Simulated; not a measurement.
# O4Ni2Na2, r2SCAN +U: a self-consistent calculation at fixed positions

Program: an electronic-structure code (development build), plane waves with its own PAW datasets. The cell matches entry 4124638 of the Crystallography Open Database, at 1.045 times its volume per atom.

## Input

Lengths are in Å, energies in eV and positions fractional. Keys for the starting density, mixing and convergence are left out.

```yaml
crystal:
  lattice:
    - [5.40934478, 0.0, 0.0]
    - [0.0, 2.90257525, 0.0]
    - [1.98680261, 0.0, -5.31394545]
  atoms:
    - { symbol: O, position: [0.278, 0.0, 0.205] }
    - { symbol: O, position: [0.778, 0.5, 0.205] }
    - { symbol: O, position: [0.222, 0.5, 0.795] }
    - { symbol: O, position: [0.722, 0.0, 0.795] }
    - { symbol: Ni, position: [0.0, 0.0, 0.0] }
    - { symbol: Ni, position: [0.5, 0.5, 0.0] }
    - { symbol: Na, position: [0.0, 0.5, 0.5] }
    - { symbol: Na, position: [0.5, 0.0, 0.5] }
kpoints:
  mp_grid: { grid: [4, 6, 4], shift: [0.0, 0.5, 0.0] }
magnetization:
  spin_polarized: true
scf:
  occupations: { method: fermi_dirac }
hamiltonian:
  pseudopotentials: { kind: paw }
  xc: r2scan
  hubbard:
    projectors: all-electron-ortho-atomic
    sites: [{ species: Ni, l: d, u_eff: 5.36 }]
basis:
  ecutwfc: 500
```

## Result

- Free energy: -16939.4467 eV per cell, -2117.4308 eV per atom (its zero depends on the PAW datasets)
- Energy extrapolated to zero smearing: -16939.4175 eV per cell
- Valence electrons: 78
- k-points at the start of the run: 30
- Spin: collinear
- Total spin moment of the cell: about 2.0 μB

Electrons near each atom are the smooth valence density's integral over a sphere (radii in Å: O 0.95, Ni 1.38, Na 1.40). The spheres may overlap, only waves up to 11 Å⁻¹ are summed, and the values aren't ionic charges. The spin moments are the program's own, from other spheres that don't overlap.

| Atom | Electrons | Spin moment, μB |
|---|---|---|
| O 1 | 5.65 | -0.24 |
| O 2 | 5.65 | -0.24 |
| O 3 | 5.65 | -0.24 |
| O 4 | 5.65 | -0.24 |
| Ni 5 | 17.80 | 1.45 |
| Ni 6 | 17.80 | 1.45 |
| Na 7 | 8.57 | 0.00 |
| Na 8 | 8.57 | 0.00 |

Long-wave Fourier components of the smooth valence density, as its integral over the cell times exp(-iG·r), in electrons:

| h k l | d, Å | Re | Im |
|---|---|---|---|
| 0 0 1 | 5.314 | 22.5 | 0.00 |
| 2 0 1 | 2.680 | 13.8 | 0.00 |
| 0 0 2 | 2.657 | 23.9 | 0.00 |
| 2 0 0 | 2.533 | 22.0 | 0.00 |
| 1 1 0 | 2.519 | 9.37 | 0.00 |
| 1 -1 0 | 2.519 | 9.37 | 0.00 |
| 1 1 1 | 2.447 | 21.0 | 0.00 |
| 1 -1 1 | 2.447 | 21.0 | 0.00 |
| 2 0 2 | 2.274 | 48.3 | 0.00 |
| 1 1 -1 | 2.136 | 45.0 | 0.00 |
| 1 -1 -1 | 2.136 | 45.0 | 0.00 |
| 2 0 -1 | 2.028 | 3.11 | 0.00 |
| 1 1 2 | 2.011 | 5.77 | 0.00 |
| 1 -1 2 | 2.011 | 5.77 | 0.00 |

This state isn't known to be the ground state.
